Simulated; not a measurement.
# Mg6Ir2, PBE: a self-consistent calculation at fixed positions

Program: an electronic-structure code (development build), plane waves with its own PAW datasets. The cell is strained, with displaced atoms. It was generated, and needn't be a real material.

## Input

Lengths are in Å, energies in eV and positions fractional. Keys for the starting density, mixing and convergence are left out.

```yaml
crystal:
  lattice:
    - [4.602586, 0.016046, -0.020912]
    - [-2.287397, 3.815696, 0.127927]
    - [-0.037828, 0.245375, 7.857728]
  atoms:
    - { symbol: Mg, position: [0.331722, 0.68741, 0.595285] }
    - { symbol: Mg, position: [0.684142, 0.323249, 0.080456] }
    - { symbol: Mg, position: [0.317574, 0.671548, 0.917482] }
    - { symbol: Mg, position: [0.668892, 0.338476, 0.420397] }
    - { symbol: Mg, position: [0.004367, 0.96971, 0.249179] }
    - { symbol: Mg, position: [0.002834, 0.999554, 0.756317] }
    - { symbol: Ir, position: [0.330385, 0.670497, 0.250754] }
    - { symbol: Ir, position: [0.648604, 0.34276, 0.752478] }
kpoints:
  mp_grid: { grid: [5, 5, 3], shift: [0.0, 0.5, 0.5] }
magnetization:
  spin_polarized: false
scf:
  occupations: { method: fermi_dirac }
  lower_state_search: "off"
hamiltonian:
  pseudopotentials: { kind: paw }
  xc: pbe
basis:
  ecutwfc: 420
```

## Result

- Free energy: -35415.2028 eV per cell, -4426.9003 eV per atom (its zero depends on the PAW datasets)
- Energy extrapolated to zero smearing: -35415.1549 eV per cell
- Valence electrons: 94
- k-points at the start of the run: 38
- Spin: not polarised

Electrons near each atom are the smooth valence density's integral over a sphere (radii in Å: Mg 1.40, Ir 1.40). The spheres may overlap, only waves up to 11 Å⁻¹ are summed, and the values aren't ionic charges.

| Atom | Electrons |
|---|---|
| Mg 1 | 9.20 |
| Mg 2 | 9.22 |
| Mg 3 | 9.24 |
| Mg 4 | 9.20 |
| Mg 5 | 9.32 |
| Mg 6 | 9.33 |
| Ir 7 | 16.08 |
| Ir 8 | 16.12 |

Long-wave Fourier components of the smooth valence density, as its integral over the cell times exp(-iG·r), in electrons:

| h k l | d, Å | Re | Im |
|---|---|---|---|
| 0 0 1 | 7.846 | 0.96 | 0.88 |
| 1 0 0 | 3.955 | -11.9 | -1.22 |
| 1 -1 0 | 3.929 | -14.0 | -3.58 |
| 0 0 2 | 3.923 | -25.3 | 0.44 |
| 0 1 0 | 3.818 | -11.4 | 2.52 |
| 1 -1 -1 | 3.571 | -7.71 | -0.84 |
| 1 0 1 | 3.566 | -4.60 | -1.82 |
| 0 1 1 | 3.520 | 7.58 | -1.03 |
| 1 0 -1 | 3.498 | 6.82 | 1.60 |
| 1 -1 1 | 3.458 | 5.59 | 2.40 |
| 0 1 -1 | 3.353 | -6.83 | 0.10 |
| 1 -1 -2 | 2.833 | -14.4 | -0.39 |
| 0 1 2 | 2.825 | -9.76 | -3.33 |
| 1 0 2 | 2.819 | -9.81 | 2.71 |

This state isn't known to be the ground state.
